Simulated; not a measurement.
# RuLuBa2O6, PBE +U with spin-orbit coupling: a self-consistent calculation at fixed positions

Program: an electronic-structure code (development build), plane waves with its own PAW datasets. The cell is a known structure type with other elements put in, at an estimated volume. It was generated, and needn't be a real material.

## Input

Lengths are in Å, energies in eV and positions fractional. Keys for the starting density, mixing and convergence are left out.

```yaml
crystal:
  lattice:
    - [0.0, 4.1618843, 4.1618843]
    - [4.1618843, 0.0, 4.1618843]
    - [4.1618843, 4.1618843, 0.0]
  atoms:
    - { symbol: Ru, position: [0.0, 0.0, 0.0] }
    - { symbol: Lu, position: [0.5, 0.5, 0.5] }
    - { symbol: Ba, position: [0.25, 0.25, 0.25] }
    - { symbol: Ba, position: [0.75, 0.75, 0.75] }
    - { symbol: O, position: [0.764303359, 0.235696641, 0.235696641] }
    - { symbol: O, position: [0.235696641, 0.764303359, 0.764303359] }
    - { symbol: O, position: [0.235696641, 0.764303359, 0.235696641] }
    - { symbol: O, position: [0.764303359, 0.235696641, 0.764303359] }
    - { symbol: O, position: [0.235696641, 0.235696641, 0.764303359] }
    - { symbol: O, position: [0.764303359, 0.764303359, 0.235696641] }
kpoints:
  mp_grid: { grid: [4, 4, 4], shift: [0.0, 0.0, 0.0] }
magnetization:
  noncollinear: true
  spin_orbit: true
scf:
  occupations: { method: fermi_dirac }
hamiltonian:
  pseudopotentials: { kind: paw_fr }
  xc: pbe
  hubbard:
    projectors: all-electron-ortho-atomic
    sites: [{ species: Ru, l: d, u_eff: 3.12 }]
    double_counting: amf
basis:
  ecutwfc: 420
```

## Result

- Free energy: -35953.0036 eV per cell, -3595.3004 eV per atom (its zero depends on the PAW datasets)
- Energy extrapolated to zero smearing: -35952.9252 eV per cell
- Valence electrons: 97
- k-points at the start of the run: 8
- Spin: spinor wavefunctions, with every site's spin moment under 0.01 μB

Electrons near each atom are the smooth valence density's integral over a sphere (radii in Å: Ru 1.40, Lu 1.40, Ba 1.40, O 0.95). The spheres may overlap, only waves up to 11 Å⁻¹ are summed, and the values aren't ionic charges.

| Atom | Electrons |
|---|---|
| Ru 1 | 15.82 |
| Lu 2 | 23.23 |
| Ba 3 | 7.37 |
| Ba 4 | 7.37 |
| O 5 | 5.68 |
| O 6 | 5.68 |
| O 7 | 5.68 |
| O 8 | 5.68 |
| O 9 | 5.68 |
| O 10 | 5.68 |

Eigenvalues of the Hubbard occupation matrices (spin and orbital together):

- Ru 1 4d: 0.43 0.43 0.45 0.45 0.45 0.45 0.87 0.87 0.87 0.87

Long-wave Fourier components of the smooth valence density, as its integral over the cell times exp(-iG·r), in electrons:

| h k l | d, Å | Re | Im |
|---|---|---|---|
| 0 0 1 | 4.806 | -5.45 | 0.00 |
| 0 1 0 | 4.806 | -5.45 | 0.00 |
| 1 0 0 | 4.806 | -5.45 | 0.00 |
| 1 1 1 | 4.806 | -5.45 | 0.00 |
| 0 1 1 | 4.162 | 31.6 | 0.00 |
| 1 0 1 | 4.162 | 31.6 | 0.00 |
| 1 1 0 | 4.162 | 31.6 | 0.00 |
| 0 1 -1 | 2.943 | 24.2 | 0.00 |
| 1 0 -1 | 2.943 | 24.2 | 0.00 |
| 1 1 2 | 2.943 | 24.2 | 0.00 |
| 1 -1 0 | 2.943 | 24.2 | 0.00 |
| 1 2 1 | 2.943 | 24.2 | 0.00 |
| 2 1 1 | 2.943 | 24.2 | 0.00 |
| 0 1 2 | 2.510 | -8.17 | 0.00 |

A later search on this cell and these settings reached a state 27 meV per atom lower, so the state above isn't the ground state.
